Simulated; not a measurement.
# Sc3CoC4, PBE with spin-orbit coupling: a self-consistent calculation at fixed positions

Program: an electronic-structure code (development build), plane waves with its own PAW datasets. The cell is strained, with displaced atoms. It was generated, and needn't be a real material.

## Input

Lengths are in Å, energies in eV and positions fractional. Keys for the starting density, mixing and convergence are left out.

```yaml
crystal:
  lattice:
    - [0.001529, 4.436353, 0.004173]
    - [3.439789, 0.001183, 0.001177]
    - [1.718573, 2.213047, -6.088653]
  atoms:
    - { symbol: Sc, position: [0.991143, 0.492109, 0.008461] }
    - { symbol: Sc, position: [0.725643, 0.65898, 0.627298] }
    - { symbol: Sc, position: [0.305227, 0.289785, 0.369042] }
    - { symbol: Co, position: [0.486915, 0.973998, 0.987708], spin: 3, spin_axis: [0.00034, 1.0, 0.00094] }
    - { symbol: C, position: [0.016675, 0.878487, 0.239524] }
    - { symbol: C, position: [0.694199, 0.884378, 0.258928] }
    - { symbol: C, position: [0.941964, 0.094499, 0.753718] }
    - { symbol: C, position: [0.30524, 0.120277, 0.74183] }
kpoints:
  mp_grid: { grid: [4, 5, 3], shift: [0.5, 0.5, 0.0] }
magnetization:
  noncollinear: true
  spin_orbit: true
scf:
  occupations: { method: cold, width: 0.0758 }
hamiltonian:
  pseudopotentials: { kind: paw_fr }
  xc: pbe
basis:
  ecutwfc: 420
```

## Result

- Free energy: -12540.6318 eV per cell, -1567.5790 eV per atom (its zero depends on the PAW datasets)
- Energy extrapolated to zero smearing: -12540.6320 eV per cell
- Valence electrons: 66
- k-points at the start of the run: 60
- Spin: spinor wavefunctions, with every site's spin moment under 0.01 μB

Electrons near each atom are the smooth valence density's integral over a sphere (radii in Å: Sc 1.40, Co 1.39, C 1.06). The spheres may overlap, only waves up to 11 Å⁻¹ are summed, and the values aren't ionic charges.

| Atom | Electrons |
|---|---|
| Sc 1 | 9.91 |
| Sc 2 | 9.85 |
| Sc 3 | 9.77 |
| Co 4 | 17.08 |
| C 5 | 4.19 |
| C 6 | 4.15 |
| C 7 | 3.96 |
| C 8 | 3.85 |

Long-wave Fourier components of the smooth valence density, as its integral over the cell times exp(-iG·r), in electrons:

| h k l | d, Å | Re | Im |
|---|---|---|---|
| 0 0 1 | 6.091 | 12.1 | 0.59 |
| 1 0 0 | 4.171 | -6.62 | 0.42 |
| 1 0 1 | 4.166 | -10.1 | -1.73 |
| 0 1 0 | 3.311 | 8.61 | 1.23 |
| 0 1 1 | 3.310 | 7.33 | 2.53 |
| 0 0 2 | 3.046 | 8.79 | 1.04 |
| 1 0 -1 | 2.998 | 1.81 | -0.46 |
| 1 0 2 | 2.993 | 3.04 | -5.05 |
| 1 1 1 | 2.719 | -1.56 | -2.77 |
| 1 -1 0 | 2.717 | -2.40 | -1.85 |
| 0 1 -1 | 2.626 | 11.0 | 1.95 |
| 0 1 2 | 2.624 | 9.51 | 5.58 |
| 1 1 0 | 2.485 | -24.5 | -3.01 |
| 1 -1 -1 | 2.482 | -25.0 | 3.71 |

This state isn't known to be the ground state.
